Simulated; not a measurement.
# Eu2Si4, r2SCAN: a self-consistent calculation at fixed positions

Program: an electronic-structure code (development build), plane waves with its own PAW datasets. The cell is a known structure type with other elements put in, then strained and with its atoms displaced. It was generated, and needn't be a real material.

## Input

Lengths are in Å, energies in eV and positions fractional. Keys for the starting density, mixing and convergence are left out.

```yaml
crystal:
  lattice:
    - [-2.327695, 3.763506, 3.734661]
    - [4.663616, 0.049099, -0.044016]
    - [2.408283, 3.795158, -3.717242]
  atoms:
    - { symbol: Eu, position: [0.256207, 0.019487, 0.18937], spin: 7.0 }
    - { symbol: Eu, position: [0.73012, 0.945612, 0.819402], spin: 7.0 }
    - { symbol: Si, position: [0.046193, 0.612511, 0.754573], spin: 0.0 }
    - { symbol: Si, position: [0.718843, 0.698846, 0.369728], spin: 0.0 }
    - { symbol: Si, position: [0.898732, 0.392321, 0.23192], spin: 0.0 }
    - { symbol: Si, position: [0.304093, 0.299714, 0.604877], spin: 0.0 }
kpoints:
  mp_grid: { grid: [4, 5, 4], shift: [0.0, 0.5, 0.5] }
magnetization:
  spin_polarized: true
scf:
  occupations: { method: cold, width: 0.0263 }
hamiltonian:
  pseudopotentials: { kind: paw }
  xc: r2scan
basis:
  ecutwfc: 500
```

## Result

- Free energy: -20117.0476 eV per cell, -3352.8413 eV per atom (its zero depends on the PAW datasets)
- Energy extrapolated to zero smearing: -20117.0477 eV per cell
- Valence electrons: 50
- k-points at the start of the run: 40
- Spin: collinear
- Total spin moment of the cell: about 14.9 μB

Electrons near each atom are the smooth valence density's integral over a sphere (radii in Å: Eu 1.40, Si 1.40). The spheres may overlap, only waves up to 11 Å⁻¹ are summed, and the values aren't ionic charges. The spin moments are the program's own, from other spheres that don't overlap.

| Atom | Electrons | Spin moment, μB |
|---|---|---|
| Eu 1 | 14.90 | 6.73 |
| Eu 2 | 14.92 | 6.75 |
| Si 3 | 3.20 | 0.06 |
| Si 4 | 3.30 | 0.04 |
| Si 5 | 3.27 | 0.05 |
| Si 6 | 3.14 | 0.07 |

Long-wave Fourier components of the smooth valence density, as the integral over the cell of the density times exp(-iG·r), in electrons:

| h k l | d, Å | Re | Im |
|---|---|---|---|
| 1 0 0 | 5.303 | 1.10 | 0.86 |
| 0 0 1 | 5.277 | 7.38 | -0.61 |
| 0 1 1 | 4.006 | 4.97 | 0.58 |
| 1 -1 -1 | 3.980 | 19.2 | -0.67 |
| 1 -1 0 | 3.931 | 3.70 | -1.29 |
| 0 1 0 | 3.912 | 18.8 | 2.55 |
| 1 0 1 | 3.779 | -17.1 | 0.10 |
| 1 0 -1 | 3.703 | 17.3 | 1.53 |
| 0 1 2 | 2.762 | -15.2 | -1.01 |
| 1 1 1 | 2.746 | -18.7 | -2.49 |
| 1 -1 -2 | 2.739 | 12.5 | 0.00 |
| 2 -1 -1 | 2.721 | -6.36 | 0.25 |
| 2 -1 0 | 2.720 | -19.4 | -0.03 |
| 1 1 0 | 2.701 | -7.21 | -0.76 |

This state isn't known to be the ground state.
